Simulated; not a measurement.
# Ge4F8, r2SCAN: a self-consistent calculation at fixed positions

Program: an electronic-structure code (development build), plane waves with its own PAW datasets. The cell is a known structure type with other elements put in, at an estimated volume. It was generated, and needn't be a real material.

## Input

Lengths are in Å, energies in eV and positions fractional. Keys for the starting density, mixing and convergence are left out.

```yaml
crystal:
  lattice:
    - [7.199963, 0.0, 0.0]
    - [0.0, 5.110642, 0.0]
    - [0.0, 0.0, 3.809938]
  atoms:
    - { symbol: Ge, position: [0.614, 0.714, 0.25] }
    - { symbol: Ge, position: [0.386, 0.286, 0.75] }
    - { symbol: Ge, position: [0.114, 0.786, 0.75] }
    - { symbol: Ge, position: [0.886, 0.214, 0.25] }
    - { symbol: F, position: [0.203, 0.042, 0.25] }
    - { symbol: F, position: [0.797, 0.958, 0.75] }
    - { symbol: F, position: [0.703, 0.458, 0.75] }
    - { symbol: F, position: [0.297, 0.542, 0.25] }
    - { symbol: F, position: [0.563, 0.175, 0.25] }
    - { symbol: F, position: [0.437, 0.825, 0.75] }
    - { symbol: F, position: [0.063, 0.325, 0.75] }
    - { symbol: F, position: [0.937, 0.675, 0.25] }
kpoints:
  mp_grid: { grid: [3, 4, 5], shift: [0.5, 0.0, 0.5] }
magnetization:
  spin_polarized: false
scf:
  occupations: { method: fermi_dirac }
  lower_state_search: "off"
hamiltonian:
  pseudopotentials: { kind: paw }
  xc: r2scan
basis:
  ecutwfc: 500
```

## Result

- Free energy: -23687.9681 eV per cell, -1973.9973 eV per atom (its zero depends on the PAW datasets)
- Energy extrapolated to zero smearing: -23687.9681 eV per cell
- Valence electrons: 112
- k-points at the start of the run: 18
- Spin: not polarised

Electrons near each atom are the smooth valence density's integral over a sphere (radii in Å: Ge 1.40, F 0.96). The spheres may overlap, only waves up to 11 Å⁻¹ are summed, and the values aren't ionic charges.

| Atom | Electrons |
|---|---|
| Ge 1 | 12.23 |
| Ge 2 | 12.23 |
| Ge 3 | 12.23 |
| Ge 4 | 12.23 |
| F 5 | 6.69 |
| F 6 | 6.69 |
| F 7 | 6.69 |
| F 8 | 6.69 |
| F 9 | 6.70 |
| F 10 | 6.70 |
| F 11 | 6.70 |
| F 12 | 6.70 |

Long-wave Fourier components of the smooth valence density, as its integral over the cell times exp(-iG·r), in electrons:

| h k l | d, Å | Re | Im |
|---|---|---|---|
| 1 1 0 | 4.168 | 4.03 | 0.00 |
| 1 -1 0 | 4.168 | 4.03 | 0.00 |
| 2 0 0 | 3.600 | 2.57 | 0.00 |
| 1 0 1 | 3.368 | 13.0 | 0.00 |
| 1 0 -1 | 3.368 | -13.0 | 0.00 |
| 2 1 0 | 2.943 | 19.3 | 0.00 |
| 2 -1 0 | 2.943 | -19.3 | 0.00 |
| 1 1 1 | 2.812 | -11.2 | 0.00 |
| 1 1 -1 | 2.812 | 11.2 | 0.00 |
| 1 -1 1 | 2.812 | 11.2 | 0.00 |
| 1 -1 -1 | 2.812 | -11.2 | 0.00 |
| 0 2 0 | 2.555 | -25.8 | 0.00 |
| 1 2 0 | 2.408 | 6.50 | 0.00 |
| 1 -2 0 | 2.408 | -6.50 | 0.00 |

This state isn't known to be the ground state.
